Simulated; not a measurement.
# Tl4Ca2Au8, LDA: a self-consistent calculation at fixed positions

Program: an electronic-structure code (development build), plane waves with its own PAW datasets. The cell is a known structure type with other elements put in, at an estimated volume. It was generated, and needn't be a real material.

## Input

Lengths are in Å, energies in eV and positions fractional. Keys for the starting density, mixing and convergence are left out.

```yaml
crystal:
  lattice:
    - [3.728969, 0.0, 0.0]
    - [1.864485, -6.179627, 0.0]
    - [0.0, 0.0, -11.750374]
  atoms:
    - { symbol: Tl, position: [0.3652, 0.2696, 0.9275] }
    - { symbol: Tl, position: [0.6348, 0.7304, 0.4275] }
    - { symbol: Tl, position: [0.6348, 0.7304, 0.0725] }
    - { symbol: Tl, position: [0.3652, 0.2696, 0.5725] }
    - { symbol: Ca, position: [0.1076, 0.7848, 0.75] }
    - { symbol: Ca, position: [0.8924, 0.2152, 0.25] }
    - { symbol: Au, position: [0.287, 0.426, 0.372] }
    - { symbol: Au, position: [0.713, 0.574, 0.872] }
    - { symbol: Au, position: [0.713, 0.574, 0.628] }
    - { symbol: Au, position: [0.287, 0.426, 0.128] }
    - { symbol: Au, position: [0.0, 0.0, 0.0] }
    - { symbol: Au, position: [0.0, 0.0, 0.5] }
    - { symbol: Au, position: [0.461, 0.078, 0.75] }
    - { symbol: Au, position: [0.539, 0.922, 0.25] }
kpoints:
  mp_grid: { grid: [5, 3, 2], shift: [0.5, 0.5, 0.5] }
magnetization:
  spin_polarized: false
scf:
  occupations: { method: gaussian, width: 0.2579 }
  lower_state_search: "off"
hamiltonian:
  pseudopotentials: { kind: paw }
  xc: lda
basis:
  ecutwfc: 420
```

## Result

- Free energy: -151046.9754 eV per cell, -10789.0697 eV per atom (its zero depends on the PAW datasets)
- Energy extrapolated to zero smearing: -151046.9118 eV per cell
- Valence electrons: 224
- k-points at the start of the run: 8
- Spin: not polarised

Electrons near each atom are the smooth valence density's integral over a sphere (radii in Å: Tl 1.40, Ca 1.40, Au 1.40). The spheres may overlap, only waves up to 11 Å⁻¹ are summed, and the values aren't ionic charges.

| Atom | Electrons |
|---|---|
| Tl 1 | 11.79 |
| Tl 2 | 11.79 |
| Tl 3 | 11.79 |
| Tl 4 | 11.79 |
| Ca 5 | 8.98 |
| Ca 6 | 8.98 |
| Au 7 | 18.07 |
| Au 8 | 18.07 |
| Au 9 | 18.07 |
| Au 10 | 18.07 |
| Au 11 | 18.04 |
| Au 12 | 18.04 |
| Au 13 | 18.24 |
| Au 14 | 18.24 |

Long-wave Fourier components of the smooth valence density, as its integral over the cell times exp(-iG·r), in electrons:

| h k l | d, Å | Re | Im |
|---|---|---|---|
| 0 1 0 | 6.180 | 1.44 | 0.00 |
| 0 0 2 | 5.875 | 7.24 | 0.00 |
| 0 1 1 | 5.469 | -3.24 | 0.00 |
| 0 1 -1 | 5.469 | 3.24 | 0.00 |
| 0 1 2 | 4.258 | -0.39 | 0.00 |
| 0 1 -2 | 4.258 | -0.39 | 0.00 |
| 1 0 0 | 3.570 | -23.0 | 0.00 |
| 1 1 0 | 3.570 | -23.0 | 0.00 |
| 1 0 1 | 3.416 | -12.1 | 0.00 |
| 1 0 -1 | 3.416 | 12.1 | 0.00 |
| 1 1 1 | 3.416 | 12.0 | 0.00 |
| 1 1 -1 | 3.416 | -12.0 | 0.00 |
| 0 1 3 | 3.308 | 14.3 | 0.00 |
| 0 1 -3 | 3.308 | -14.3 | 0.00 |

This state isn't known to be the ground state.
